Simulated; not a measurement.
# HSnGaSr, PBE0: a self-consistent calculation at fixed positions

Program: an electronic-structure code (development build), plane waves with its own PAW datasets. The cell is a known structure type with other elements put in, at an estimated volume. It was generated, and needn't be a real material.

## Input

Lengths are in Å, energies in eV and positions fractional. Keys for the starting density, mixing and convergence are left out.

```yaml
crystal:
  lattice:
    - [2.241269, 3.881987, 0.0]
    - [-2.241269, 3.881987, 0.0]
    - [0.0, 0.0, 5.078172]
  atoms:
    - { symbol: H, position: [0.6667, 0.6666, 0.964] }
    - { symbol: Sn, position: [0.3333, 0.3334, 0.4465] }
    - { symbol: Ga, position: [0.6667, 0.6666, 0.6164] }
    - { symbol: Sr, position: [0.0, 0.0, 0.0] }
kpoints:
  mp_grid: { grid: [3, 3, 3], shift: [0, 0, 0] }
magnetization:
  spin_polarized: false
scf:
  occupations: { method: gaussian, width: 0.0285 }
hamiltonian:
  pseudopotentials: { kind: paw }
  xc: pbe0
basis:
  ecutwfc: 420
```

## Result

The hybrid ran on the mesh above. Its free energy and density were then corrected to a 5×5×4 mesh, by adding the change that a PBE run showed between the two meshes.

- Free energy: -13375.5319 eV per cell, -3343.8830 eV per atom (its zero depends on the PAW datasets)
- Valence electrons: 38
- k-points at the start of the run: 10
- Spin: not polarised

Electrons near each atom are the smooth valence density's integral over a sphere (radii in Å: H 0.66, Sn 1.40, Ga 1.40, Sr 1.40). The spheres may overlap, only waves up to 11 Å⁻¹ are summed, and the values aren't ionic charges.

| Atom | Electrons |
|---|---|
| H 1 | 0.65 |
| Sn 2 | 12.34 |
| Ga 3 | 12.09 |
| Sr 4 | 7.99 |

Long-wave Fourier components of the smooth valence density, as its integral over the cell times exp(-iG·r), in electrons:

| h k l | d, Å | Re | Im |
|---|---|---|---|
| 0 0 1 | 5.078 | -11.0 | 3.95 |
| 0 1 0 | 3.882 | -4.64 | 0.98 |
| 1 0 0 | 3.882 | -4.63 | 0.98 |
| 1 1 0 | 3.882 | -4.63 | -0.98 |
| 0 1 1 | 3.084 | 3.86 | -0.26 |
| 0 1 -1 | 3.084 | 19.6 | 3.24 |
| 1 0 1 | 3.084 | 3.85 | -0.26 |
| 1 0 -1 | 3.084 | 19.6 | 3.24 |
| 1 1 1 | 3.084 | 19.6 | -3.24 |
| 1 1 -1 | 3.084 | 3.85 | 0.26 |
| 0 0 2 | 2.539 | 10.5 | -3.66 |
| 1 -1 0 | 2.241 | 17.0 | 0.00 |
| 1 2 0 | 2.241 | 17.0 | 0.00 |
| 2 1 0 | 2.241 | 17.0 | 0.00 |

This state isn't known to be the ground state.
